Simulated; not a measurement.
# Li2Pt, PBE: a self-consistent calculation at fixed positions

Program: an electronic-structure code (development build), plane waves with its own PAW datasets. The cell is strained, with displaced atoms. It was generated, and needn't be a real material.

## Input

Lengths are in Å, energies in eV and positions fractional. Keys for the starting density, mixing and convergence are left out.

```yaml
crystal:
  lattice:
    - [4.194637, -0.032896, -0.031141]
    - [-2.125807, 3.595959, 0.002492]
    - [-0.019686, -0.009547, 2.54414]
  atoms:
    - { symbol: Li, position: [0.353861, 0.558922, 0.595018] }
    - { symbol: Li, position: [0.745963, 0.40628, 0.575818] }
    - { symbol: Pt, position: [0.008088, 0.01052, 0.003158] }
kpoints:
  mp_grid: { grid: [5, 5, 7], shift: [0.0, 0.0, 0.5] }
magnetization:
  spin_polarized: false
scf:
  occupations: { method: fermi_dirac }
  lower_state_search: "off"
hamiltonian:
  pseudopotentials: { kind: paw }
  xc: pbe
basis:
  ecutwfc: 420
```

## Result

- Free energy: -12933.1891 eV per cell, -4311.0630 eV per atom (its zero depends on the PAW datasets)
- Energy extrapolated to zero smearing: -12933.1813 eV per cell
- Valence electrons: 24
- k-points at the start of the run: 88
- Spin: not polarised

Electrons near each atom are the smooth valence density's integral over a sphere (radii in Å: Li 1.40, Pt 1.40). The spheres may overlap, only waves up to 11 Å⁻¹ are summed, and the values aren't ionic charges.

| Atom | Electrons |
|---|---|
| Li 1 | 3.42 |
| Li 2 | 3.18 |
| Pt 3 | 17.19 |

Long-wave Fourier components of the smooth valence density, as its integral over the cell times exp(-iG·r), in electrons:

| h k l | d, Å | Re | Im |
|---|---|---|---|
| 1 -1 0 | 3.644 | 12.2 | 0.46 |
| 1 0 0 | 3.594 | 11.3 | -0.21 |
| 0 1 0 | 3.579 | 8.92 | -1.26 |
| 0 0 1 | 2.544 | 6.15 | 1.59 |
| 2 -1 0 | 2.097 | 9.08 | -2.26 |
| 1 -1 -1 | 2.095 | 7.48 | 0.30 |
| 1 0 -1 | 2.093 | 7.69 | -0.05 |
| 1 -2 0 | 2.088 | 8.24 | -0.34 |
| 0 1 -1 | 2.081 | 9.01 | 1.35 |
| 1 -1 1 | 2.077 | 6.92 | -0.21 |
| 0 1 1 | 2.066 | 9.07 | -1.66 |
| 1 0 1 | 2.060 | 7.45 | -1.35 |
| 1 1 0 | 2.060 | 8.70 | -1.24 |
| 2 -2 0 | 1.822 | 3.50 | 2.19 |

This state isn't known to be the ground state.
